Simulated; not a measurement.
# Zr2Ru4S8, a composed functional: a self-consistent calculation at fixed positions

Program: an electronic-structure code (development build), plane waves with its own PAW datasets. The cell is a known structure type with other elements put in, at an estimated volume. It was generated, and needn't be a real material.

## Input

Lengths are in Å, energies in eV and positions fractional. Keys for the starting density, mixing and convergence are left out.

```yaml
crystal:
  lattice:
    - [0.0, 6.909213, 0.0]
    - [6.909213, 0.0, 0.0]
    - [3.454607, 3.454607, -5.045502]
  atoms:
    - { symbol: Zr, position: [0.0, 0.0, 0.0] }
    - { symbol: Zr, position: [0.75, 0.25, 0.5] }
    - { symbol: Ru, position: [0.875, 0.625, 0.75] }
    - { symbol: Ru, position: [0.375, 0.625, 0.25] }
    - { symbol: Ru, position: [0.375, 0.625, 0.75] }
    - { symbol: Ru, position: [0.375, 0.125, 0.25] }
    - { symbol: S, position: [0.629, 0.391, 0.218] }
    - { symbol: S, position: [0.141, 0.403, 0.718] }
    - { symbol: S, position: [0.153, 0.391, 0.218] }
    - { symbol: S, position: [0.141, 0.879, 0.718] }
    - { symbol: S, position: [0.121, 0.859, 0.282] }
    - { symbol: S, position: [0.609, 0.371, 0.782] }
    - { symbol: S, position: [0.597, 0.859, 0.282] }
    - { symbol: S, position: [0.609, 0.847, 0.782] }
kpoints:
  mp_grid: { grid: [3, 3, 4], shift: [0.5, 0.5, 0.0] }
magnetization:
  spin_polarized: false
scf:
  occupations: { method: fermi_dirac }
  lower_state_search: "off"
hamiltonian:
  pseudopotentials: { kind: paw }
  xc: { exchange: { rpbe: 0.57, pbe: 0.43 }, correlation: pbesol }
basis:
  ecutwfc: 420
```

## Result

- Free energy: -39214.0023 eV per cell, -2801.0002 eV per atom (its zero depends on the PAW datasets)
- Energy extrapolated to zero smearing: -39213.8935 eV per cell
- Valence electrons: 136
- k-points at the start of the run: 14
- Spin: not polarised

Electrons near each atom are the smooth valence density's integral over a sphere (radii in Å: Zr 1.40, Ru 1.40, S 1.32). The spheres may overlap, only waves up to 11 Å⁻¹ are summed, and the values aren't ionic charges.

| Atom | Electrons |
|---|---|
| Zr 1 | 10.62 |
| Zr 2 | 10.62 |
| Ru 3 | 15.44 |
| Ru 4 | 15.44 |
| Ru 5 | 15.44 |
| Ru 6 | 15.44 |
| S 7 | 5.73 |
| S 8 | 5.73 |
| S 9 | 5.73 |
| S 10 | 5.73 |
| S 11 | 5.73 |
| S 12 | 5.73 |
| S 13 | 5.73 |
| S 14 | 5.73 |

Long-wave Fourier components of the smooth valence density, as its integral over the cell times exp(-iG·r), in electrons:

| h k l | d, Å | Re | Im |
|---|---|---|---|
| 0 1 0 | 5.701 | -12.3 | 12.3 |
| 0 1 1 | 5.701 | -12.3 | -12.3 |
| 1 0 0 | 5.701 | -12.3 | -12.3 |
| 1 0 1 | 5.701 | -12.3 | 12.3 |
| 1 1 2 | 3.510 | 14.3 | 0.00 |
| 1 -1 -1 | 3.510 | 14.3 | 0.00 |
| 1 1 0 | 3.510 | 14.3 | 0.00 |
| 1 -1 1 | 3.510 | 14.3 | 0.00 |
| 0 2 1 | 3.455 | 13.9 | 0.00 |
| 2 0 1 | 3.455 | 13.9 | 0.00 |
| 0 1 2 | 3.024 | 18.2 | -18.2 |
| 0 1 -1 | 3.024 | 18.2 | 18.2 |
| 1 0 2 | 3.024 | 18.2 | 18.2 |
| 1 0 -1 | 3.024 | 18.2 | -18.2 |

This state isn't known to be the ground state.
